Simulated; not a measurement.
# Te6La2, r2SCAN: a self-consistent calculation at fixed positions

Program: an electronic-structure code (development build), plane waves with its own PAW datasets. The cell is a known structure type with other elements put in, at an estimated volume. It was generated, and needn't be a real material.

## Input

Lengths are in Å, energies in eV and positions fractional. Keys for the starting density, mixing and convergence are left out.

```yaml
crystal:
  lattice:
    - [4.409865, 0.0, 0.0]
    - [2.204932, -13.095378, 0.0]
    - [0.0, 0.0, -4.421663]
  atoms:
    - { symbol: Te, position: [0.99311, 0.86058, 0.25] }
    - { symbol: Te, position: [0.85369, 0.13942, 0.75] }
    - { symbol: La, position: [0.08891, 0.66218, 0.75] }
    - { symbol: La, position: [0.75109, 0.33782, 0.25] }
    - { symbol: Te, position: [0.35218, 0.14004, 0.25] }
    - { symbol: Te, position: [0.49222, 0.85996, 0.75] }
    - { symbol: Te, position: [0.21373, 0.40834, 0.75] }
    - { symbol: Te, position: [0.62207, 0.59166, 0.25] }
kpoints:
  mp_grid: { grid: [4, 2, 4], shift: [0.5, 0.0, 0.5] }
magnetization:
  spin_polarized: false
scf:
  occupations: { method: fermi_dirac, width: 0.12 }
  lower_state_search: "off"
hamiltonian:
  pseudopotentials: { kind: paw }
  xc: r2scan
basis:
  ecutwfc: 500
```

## Result

- Free energy: -54508.3833 eV per cell, -6813.5479 eV per atom (its zero depends on the PAW datasets)
- Energy extrapolated to zero smearing: -54508.3683 eV per cell
- Valence electrons: 118
- k-points at the start of the run: 8
- Spin: not polarised

Electrons near each atom are the smooth valence density's integral over a sphere (radii in Å: Te 1.40, La 1.40). The spheres may overlap, only waves up to 11 Å⁻¹ are summed, and the values aren't ionic charges.

| Atom | Electrons |
|---|---|
| Te 1 | 14.03 |
| Te 2 | 14.03 |
| La 3 | 8.14 |
| La 4 | 8.14 |
| Te 5 | 14.03 |
| Te 6 | 14.03 |
| Te 7 | 14.26 |
| Te 8 | 14.26 |

Long-wave Fourier components of the smooth valence density, as its integral over the cell times exp(-iG·r), in electrons:

| h k l | d, Å | Re | Im |
|---|---|---|---|
| 0 1 0 | 13.095 | 2.72 | 0.00 |
| 0 2 0 | 6.548 | -6.46 | 0.00 |
| 0 3 0 | 4.365 | -25.4 | 0.00 |
| 1 1 0 | 4.349 | -0.48 | -0.56 |
| 1 0 0 | 4.349 | -0.48 | -0.56 |
| 0 1 1 | 4.189 | 2.51 | 0.00 |
| 0 1 -1 | 4.189 | -2.51 | 0.00 |
| 1 2 0 | 3.936 | 5.35 | 3.16 |
| 1 -1 0 | 3.936 | 5.35 | 3.16 |
| 0 2 1 | 3.664 | -10.7 | 0.00 |
| 0 2 -1 | 3.664 | 10.7 | 0.00 |
| 1 3 0 | 3.373 | -13.2 | -7.48 |
| 1 -2 0 | 3.373 | -13.2 | -7.48 |
| 0 4 0 | 3.274 | -55.9 | 0.00 |

This state isn't known to be the ground state.
